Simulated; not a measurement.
# KBrO3, r2SCAN: a self-consistent calculation at fixed positions

Program: an electronic-structure code (development build), plane waves with its own PAW datasets. The cell is strained, with displaced atoms. It was generated, and needn't be a real material.

## Input

Lengths are in Å, energies in eV and positions fractional. Keys for the starting density, mixing and convergence are left out.

```yaml
crystal:
  lattice:
    - [4.464738, 0.070293, -0.055107]
    - [0.381568, 4.407623, -0.116358]
    - [0.261163, 0.17972, 4.377792]
  atoms:
    - { symbol: K, position: [0.966139, 0.001042, 0.968202] }
    - { symbol: Br, position: [0.50721, 0.507728, 0.513831] }
    - { symbol: O, position: [0.575385, 0.589858, 0.134511] }
    - { symbol: O, position: [0.128442, 0.604516, 0.604175] }
    - { symbol: O, position: [0.564523, 0.138988, 0.578274] }
kpoints:
  mp_grid: { grid: [4, 4, 4], shift: [0.0, 0.5, 0.5] }
magnetization:
  spin_polarized: false
scf:
  occupations: { method: fermi_dirac, width: 0.0647 }
  lower_state_search: "off"
hamiltonian:
  pseudopotentials: { kind: paw }
  xc: r2scan
basis:
  ecutwfc: 500
```

## Result

- Free energy: -6036.1755 eV per cell, -1207.2351 eV per atom (its zero depends on the PAW datasets)
- Energy extrapolated to zero smearing: -6036.1755 eV per cell
- Valence electrons: 34
- k-points at the start of the run: 32
- Spin: not polarised

Electrons near each atom are the smooth valence density's integral over a sphere (radii in Å: K 1.40, Br 1.40, O 0.95). The spheres may overlap, only waves up to 11 Å⁻¹ are summed, and the values aren't ionic charges.

| Atom | Electrons |
|---|---|
| K 1 | 7.87 |
| Br 2 | 7.84 |
| O 3 | 5.68 |
| O 4 | 5.68 |
| O 5 | 5.76 |

Long-wave Fourier components of the smooth valence density, as the integral over the cell of the density times exp(-iG·r), in electrons:

| h k l | d, Å | Re | Im |
|---|---|---|---|
| 1 0 0 | 4.438 | -3.63 | 2.30 |
| 0 1 0 | 4.402 | -2.85 | 2.24 |
| 0 0 1 | 4.384 | -3.03 | 3.46 |
| 1 1 0 | 3.297 | 8.79 | 5.96 |
| 1 0 1 | 3.193 | 8.86 | 7.20 |
| 0 1 1 | 3.130 | 7.31 | 5.13 |
| 0 1 -1 | 3.083 | 3.53 | -0.54 |
| 1 0 -1 | 3.049 | 3.41 | -0.40 |
| 1 -1 0 | 2.978 | 3.32 | 0.15 |
| 1 1 1 | 2.694 | -1.90 | -9.17 |
| 1 1 -1 | 2.579 | 12.0 | -6.41 |
| 1 -1 1 | 2.487 | 11.5 | -3.62 |
| 1 -1 -1 | 2.440 | 10.2 | 7.90 |
| 2 0 0 | 2.219 | 8.48 | -7.49 |

This state isn't known to be the ground state.
